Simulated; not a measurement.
# Yb2Si2La, PBE: a self-consistent calculation at fixed positions

Program: an electronic-structure code (development build), plane waves with its own PAW datasets. The cell is a known structure type with other elements put in, then strained and with its atoms displaced. It was generated, and needn't be a real material.

## Input

Lengths are in Å, energies in eV and positions fractional. Keys for the starting density, mixing and convergence are left out.

```yaml
crystal:
  lattice:
    - [-0.012505, 4.301022, -0.002094]
    - [4.296748, -0.012505, 0.031054]
    - [2.103657, 2.146852, -5.283956]
  atoms:
    - { symbol: Yb, position: [0.769035, 0.276555, 0.520981] }
    - { symbol: Yb, position: [0.289701, 0.79152, 0.488237] }
    - { symbol: Si, position: [0.369934, 0.379522, 0.261385] }
    - { symbol: Si, position: [0.678424, 0.633915, 0.735348] }
    - { symbol: La, position: [0.000636, 0.084573, 0.998051] }
kpoints:
  mp_grid: { grid: [5, 5, 4], shift: [0.0, 0.5, 0.5] }
magnetization:
  spin_polarized: false
scf:
  occupations: { method: fermi_dirac }
  lower_state_search: "off"
hamiltonian:
  pseudopotentials: { kind: paw }
  xc: pbe
basis:
  ecutwfc: 420
```

## Result

- Free energy: -35109.2390 eV per cell, -7021.8478 eV per atom (its zero depends on the PAW datasets)
- Energy extrapolated to zero smearing: -35109.1365 eV per cell
- Valence electrons: 67
- k-points at the start of the run: 50
- Spin: not polarised

Electrons near each atom are the smooth valence density's integral over a sphere (radii in Å: Yb 1.40, Si 1.40, La 1.40). The spheres may overlap, only waves up to 11 Å⁻¹ are summed, and the values aren't ionic charges.

| Atom | Electrons |
|---|---|
| Yb 1 | 22.76 |
| Yb 2 | 22.72 |
| Si 3 | 3.81 |
| Si 4 | 3.92 |
| La 5 | 8.32 |

Long-wave Fourier components of the smooth valence density, as its integral over the cell times exp(-iG·r), in electrons:

| h k l | d, Å | Re | Im |
|---|---|---|---|
| 0 0 1 | 5.298 | -34.3 | 1.29 |
| 0 1 0 | 4.002 | 4.01 | -3.35 |
| 1 0 1 | 3.986 | 1.36 | 0.81 |
| 1 0 0 | 3.984 | 1.30 | 0.78 |
| 0 1 1 | 3.962 | 4.54 | -3.43 |
| 1 -1 0 | 3.049 | -27.3 | 0.81 |
| 1 1 1 | 3.031 | -24.2 | 11.3 |
| 0 1 -1 | 2.748 | -0.21 | -0.89 |
| 1 0 2 | 2.731 | 8.79 | -1.13 |
| 1 0 -1 | 2.728 | 9.96 | -1.09 |
| 0 1 2 | 2.709 | -0.36 | -0.23 |
| 1 -1 1 | 2.655 | 32.9 | 1.62 |
| 0 0 2 | 2.649 | 31.2 | -1.69 |
| 1 1 0 | 2.642 | 30.0 | -13.2 |

This state isn't known to be the ground state.
